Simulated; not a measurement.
# ThCl6Cs2, PBE: a self-consistent calculation at fixed positions

Program: an electronic-structure code (development build), plane waves with its own PAW datasets. The cell is disordered. It was generated, and needn't be a real material.

## Input

Lengths are in Å, energies in eV and positions fractional. Keys for the starting density, mixing and convergence are left out.

```yaml
crystal:
  lattice:
    - [7.134205, 0.64293, 1.483212]
    - [0.362627, 6.782655, 0.044205]
    - [-1.659497, -0.547215, 6.498019]
  atoms:
    - { symbol: Th, position: [0.034069, 0.413494, 0.969783] }
    - { symbol: Cl, position: [0.567627, 0.175371, 0.054882] }
    - { symbol: Cl, position: [0.812096, 0.064967, 0.785806] }
    - { symbol: Cl, position: [0.193962, 0.305464, 0.533453] }
    - { symbol: Cl, position: [0.561215, 0.368792, 0.743183] }
    - { symbol: Cl, position: [0.439639, 0.052505, 0.362365] }
    - { symbol: Cl, position: [0.058445, 0.056867, 0.271349] }
    - { symbol: Cs, position: [0.286491, 0.858004, 0.781518] }
    - { symbol: Cs, position: [0.785016, 0.656713, 0.457473] }
kpoints:
  mp_grid: { grid: [3, 3, 3], shift: [0.5, 0.0, 0.0] }
magnetization:
  spin_polarized: false
scf:
  occupations: { method: fermi_dirac }
  lower_state_search: "off"
hamiltonian:
  pseudopotentials: { kind: paw }
  xc: pbe
basis:
  ecutwfc: 420
```

## Result

- Free energy: -31055.9053 eV per cell, -3450.6561 eV per atom (its zero depends on the PAW datasets)
- Energy extrapolated to zero smearing: -31055.6918 eV per cell
- Valence electrons: 72
- k-points at the start of the run: 14
- Spin: not polarised

Electrons near each atom are the smooth valence density's integral over a sphere (radii in Å: Th 1.40, Cl 1.28, Cs 1.40). The spheres may overlap, only waves up to 11 Å⁻¹ are summed, and the values aren't ionic charges.

| Atom | Electrons |
|---|---|
| Th 1 | 8.37 |
| Cl 2 | 6.09 |
| Cl 3 | 6.18 |
| Cl 4 | 6.15 |
| Cl 5 | 6.15 |
| Cl 6 | 6.15 |
| Cl 7 | 6.15 |
| Cs 8 | 6.68 |
| Cs 9 | 6.68 |

Long-wave Fourier components of the smooth valence density, as its integral over the cell times exp(-iG·r), in electrons:

| h k l | d, Å | Re | Im |
|---|---|---|---|
| 1 0 0 | 7.236 | 2.02 | -1.58 |
| 0 1 0 | 6.702 | 6.89 | -16.1 |
| 0 0 1 | 6.697 | -0.61 | 7.26 |
| 1 1 0 | 5.293 | -7.11 | -1.42 |
| 1 0 -1 | 5.016 | 3.73 | 4.16 |
| 0 1 -1 | 4.944 | -0.81 | 0.39 |
| 1 0 1 | 4.820 | 0.83 | -0.53 |
| 1 -1 0 | 4.612 | -2.93 | -4.43 |
| 0 1 1 | 4.555 | -0.71 | -11.4 |
| 1 1 -1 | 4.356 | 11.1 | -5.51 |
| 1 1 1 | 3.975 | 3.44 | 14.3 |
| 1 -1 1 | 3.854 | -16.8 | 0.14 |
| 1 -1 -1 | 3.745 | -8.52 | 7.36 |
| 2 0 0 | 3.618 | 3.72 | -4.48 |

This state isn't known to be the ground state.
